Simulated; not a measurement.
# Mg8Au4, LDA: a self-consistent calculation at fixed positions

Program: an electronic-structure code (development build), plane waves with its own PAW datasets. The cell matches entry 1510233 of the Crystallography Open Database, at 1.010 times its volume per atom.

## Input

Lengths are in Å, energies in eV and positions fractional. Keys for the starting density, mixing and convergence are left out.

```yaml
crystal:
  lattice:
    - [6.13515737, 0.0, 0.0]
    - [0.0, 4.53564137, 0.0]
    - [0.0, 0.0, 8.28456972]
  atoms:
    - { symbol: Mg, position: [0.811, 0.25, 0.071] }
    - { symbol: Mg, position: [0.689, 0.75, 0.571] }
    - { symbol: Mg, position: [0.311, 0.25, 0.429] }
    - { symbol: Mg, position: [0.189, 0.75, 0.929] }
    - { symbol: Au, position: [0.284, 0.25, 0.101] }
    - { symbol: Au, position: [0.216, 0.75, 0.601] }
    - { symbol: Au, position: [0.784, 0.25, 0.399] }
    - { symbol: Au, position: [0.716, 0.75, 0.899] }
    - { symbol: Mg, position: [0.468, 0.25, 0.775] }
    - { symbol: Mg, position: [0.032, 0.75, 0.275] }
    - { symbol: Mg, position: [0.968, 0.25, 0.725] }
    - { symbol: Mg, position: [0.532, 0.75, 0.225] }
kpoints:
  mp_grid: { grid: [3, 4, 2], shift: [0.0, 0.5, 0.0] }
magnetization:
  spin_polarized: false
scf:
  occupations: { method: fermi_dirac }
  lower_state_search: "off"
hamiltonian:
  pseudopotentials: { kind: paw }
  xc: lda
basis:
  ecutwfc: 420
```

## Result

- Free energy: -66678.7534 eV per cell, -5556.5628 eV per atom (its zero depends on the PAW datasets)
- Energy extrapolated to zero smearing: -66678.6920 eV per cell
- Valence electrons: 156
- k-points at the start of the run: 8
- Spin: not polarised

Electrons near each atom are the smooth valence density's integral over a sphere (radii in Å: Mg 1.40, Au 1.40). The spheres may overlap, only waves up to 11 Å⁻¹ are summed, and the values aren't ionic charges.

| Atom | Electrons |
|---|---|
| Mg 1 | 9.06 |
| Mg 2 | 9.06 |
| Mg 3 | 9.06 |
| Mg 4 | 9.06 |
| Au 5 | 17.91 |
| Au 6 | 17.91 |
| Au 7 | 17.91 |
| Au 8 | 17.91 |
| Mg 9 | 8.95 |
| Mg 10 | 8.95 |
| Mg 11 | 8.95 |
| Mg 12 | 8.95 |

Long-wave Fourier components of the smooth valence density, as its integral over the cell times exp(-iG·r), in electrons:

| h k l | d, Å | Re | Im |
|---|---|---|---|
| 1 0 1 | 4.930 | -4.51 | 0.00 |
| 1 0 -1 | 4.930 | -4.51 | 0.00 |
| 0 0 2 | 4.142 | 7.02 | 0.00 |
| 0 1 1 | 3.978 | -16.3 | 0.00 |
| 0 1 -1 | 3.978 | 16.3 | 0.00 |
| 1 0 2 | 3.433 | -25.2 | 0.00 |
| 1 0 -2 | 3.433 | 25.2 | 0.00 |
| 1 1 1 | 3.338 | -16.3 | 0.00 |
| 1 1 -1 | 3.338 | -16.3 | 0.00 |
| 1 -1 1 | 3.338 | 16.3 | 0.00 |
| 1 -1 -1 | 3.338 | 16.3 | 0.00 |
| 2 0 0 | 3.068 | -37.9 | 0.00 |
| 2 0 1 | 2.877 | 8.63 | 0.00 |
| 2 0 -1 | 2.877 | -8.63 | 0.00 |

This state isn't known to be the ground state.
